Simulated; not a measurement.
# Au2YbSi2, PBEsol +U: a self-consistent calculation at fixed positions

Program: an electronic-structure code (development build), plane waves with its own PAW datasets. The cell is disordered. It was generated, and needn't be a real material.

## Input

Lengths are in Å, energies in eV and positions fractional. Keys for the starting density, mixing and convergence are left out.

```yaml
crystal:
  lattice:
    - [4.640666, 0.296403, 0.295229]
    - [0.376404, 4.904441, 0.930112]
    - [0.154117, -0.44384, 4.426373]
  atoms:
    - { symbol: Au, position: [0.193593, 0.848718, 0.49515] }
    - { symbol: Au, position: [0.670861, 0.77121, 0.768724] }
    - { symbol: Yb, position: [0.43207, 0.309789, 0.130908] }
    - { symbol: Si, position: [0.996237, 0.027352, 0.99695] }
    - { symbol: Si, position: [0.867951, 0.591641, 0.267348] }
kpoints:
  mp_grid: { grid: [4, 4, 4], shift: [0.0, 0.5, 0.0] }
magnetization:
  spin_polarized: false
scf:
  occupations: { method: fermi_dirac }
hamiltonian:
  pseudopotentials: { kind: paw }
  xc: pbesol
  hubbard:
    projectors: all-electron-ortho-atomic
    sites: [{ species: Yb, l: f, u_eff: 6.85 }]
basis:
  ecutwfc: 420
```

## Result

- Free energy: -40933.6714 eV per cell, -8186.7343 eV per atom (its zero depends on the PAW datasets)
- Energy extrapolated to zero smearing: -40933.6324 eV per cell
- Valence electrons: 70
- k-points at the start of the run: 32
- Spin: not polarised

Electrons near each atom are the smooth valence density's integral over a sphere (radii in Å: Au 1.40, Yb 1.40, Si 1.40). The spheres may overlap, only waves up to 11 Å⁻¹ are summed, and the values aren't ionic charges.

| Atom | Electrons |
|---|---|
| Au 1 | 18.10 |
| Au 2 | 18.10 |
| Yb 3 | 22.25 |
| Si 4 | 3.48 |
| Si 5 | 3.48 |

Eigenvalues of the Hubbard occupation matrices (for one spin):

- Yb 3 4f: 0.98 0.99 0.99 1.00 1.00 1.00 1.00

Long-wave Fourier components of the smooth valence density, as its integral over the cell times exp(-iG·r), in electrons:

| h k l | d, Å | Re | Im |
|---|---|---|---|
| 0 1 0 | 4.935 | 4.08 | 10.3 |
| 1 0 0 | 4.593 | -16.2 | -7.39 |
| 0 0 1 | 4.420 | 2.18 | -2.20 |
| 1 1 0 | 3.629 | -0.48 | 9.04 |
| 0 1 1 | 3.427 | -34.0 | -13.1 |
| 1 0 1 | 3.318 | -30.5 | 12.9 |
| 0 1 -1 | 3.173 | 12.9 | -26.7 |
| 1 -1 0 | 3.147 | 16.1 | -15.6 |
| 1 0 -1 | 3.066 | 0.87 | 2.96 |
| 1 1 1 | 2.985 | 3.86 | 4.11 |
| 1 1 -1 | 2.654 | -25.5 | 21.3 |
| 1 -1 1 | 2.569 | 0.16 | 2.41 |
| 1 -1 -1 | 2.558 | 28.5 | 1.64 |
| 0 2 0 | 2.468 | -22.1 | 20.7 |

This state isn't known to be the ground state.
